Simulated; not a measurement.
# Sc8Sb4, r2SCAN: a self-consistent calculation at fixed positions

Program: an electronic-structure code (development build), plane waves with its own PAW datasets. The cell is a slab in vacuum. It was generated, and needn't be a real material.

## Input

Lengths are in Å, energies in eV and positions fractional. Keys for the starting density, mixing and convergence are left out.

```yaml
crystal:
  lattice:
    - [4.122386, 0.0, 0.0]
    - [-0.20154, -8.906289, 0.0]
    - [0.0, 0.0, 19.135937]
  atoms:
    - { symbol: Sc, position: [0.767336, 0.215754, 0.169643] }
    - { symbol: Sc, position: [0.719427, 0.476472, 0.365175] }
    - { symbol: Sc, position: [0.232901, 0.102756, 0.076474] }
    - { symbol: Sc, position: [0.272537, 0.341743, 0.269097] }
    - { symbol: Sc, position: [0.225538, 0.479424, 0.107959] }
    - { symbol: Sc, position: [0.246764, 0.718908, 0.297362] }
    - { symbol: Sc, position: [0.765126, 0.829109, 0.143259] }
    - { symbol: Sc, position: [0.76091, 0.101652, 0.332866] }
    - { symbol: Sb, position: [0.269997, 0.766564, 0.033572] }
    - { symbol: Sb, position: [0.257865, 0.030621, 0.22699] }
    - { symbol: Sb, position: [0.758431, 0.296355, 0.024968] }
    - { symbol: Sb, position: [0.73862, 0.551562, 0.21286] }
kpoints:
  mp_grid: { grid: [5, 2, 1], shift: [0.0, 0.5, 0.0] }
magnetization:
  spin_polarized: false
scf:
  occupations: { method: fermi_dirac, width: 0.1288 }
  lower_state_search: "off"
hamiltonian:
  pseudopotentials: { kind: paw }
  xc: r2scan
basis:
  ecutwfc: 500
```

## Result

- Free energy: -43124.8419 eV per cell, -3593.7368 eV per atom (its zero depends on the PAW datasets)
- Energy extrapolated to zero smearing: -43124.5136 eV per cell
- Valence electrons: 148
- k-points at the start of the run: 5
- Spin: not polarised

Electrons near each atom are the smooth valence density's integral over a sphere (radii in Å: Sc 1.40, Sb 1.40). The spheres may overlap, only waves up to 11 Å⁻¹ are summed, and the values aren't ionic charges.

| Atom | Electrons |
|---|---|
| Sc 1 | 9.71 |
| Sc 2 | 9.37 |
| Sc 3 | 9.52 |
| Sc 4 | 9.63 |
| Sc 5 | 9.42 |
| Sc 6 | 9.32 |
| Sc 7 | 9.41 |
| Sc 8 | 9.34 |
| Sb 9 | 13.13 |
| Sb 10 | 13.39 |
| Sb 11 | 13.25 |
| Sb 12 | 13.41 |

Long-wave Fourier components of the smooth valence density, as the integral over the cell of the density times exp(-iG·r), in electrons:

| h k l | d, Å | Re | Im |
|---|---|---|---|
| 0 0 1 | 19.136 | 47.6 | -103 |
| 0 0 2 | 9.568 | -24.5 | -30.3 |
| 0 1 0 | 8.906 | -6.47 | -12.2 |
| 0 1 1 | 8.075 | -4.61 | 1.79 |
| 0 1 -1 | 8.075 | 11.6 | -6.86 |
| 0 1 2 | 6.519 | 0.52 | -4.35 |
| 0 1 -2 | 6.519 | 0.69 | 7.17 |
| 0 0 3 | 6.379 | 15.3 | -3.31 |
| 0 1 3 | 5.186 | -4.52 | -1.55 |
| 0 1 -3 | 5.186 | -3.48 | -4.25 |
| 0 0 4 | 4.784 | 10.9 | -21.4 |
| 0 2 0 | 4.453 | -4.07 | -5.81 |
| 0 2 1 | 4.337 | -28.4 | -2.78 |
| 0 2 -1 | 4.337 | -8.61 | 14.5 |

This state isn't known to be the ground state.
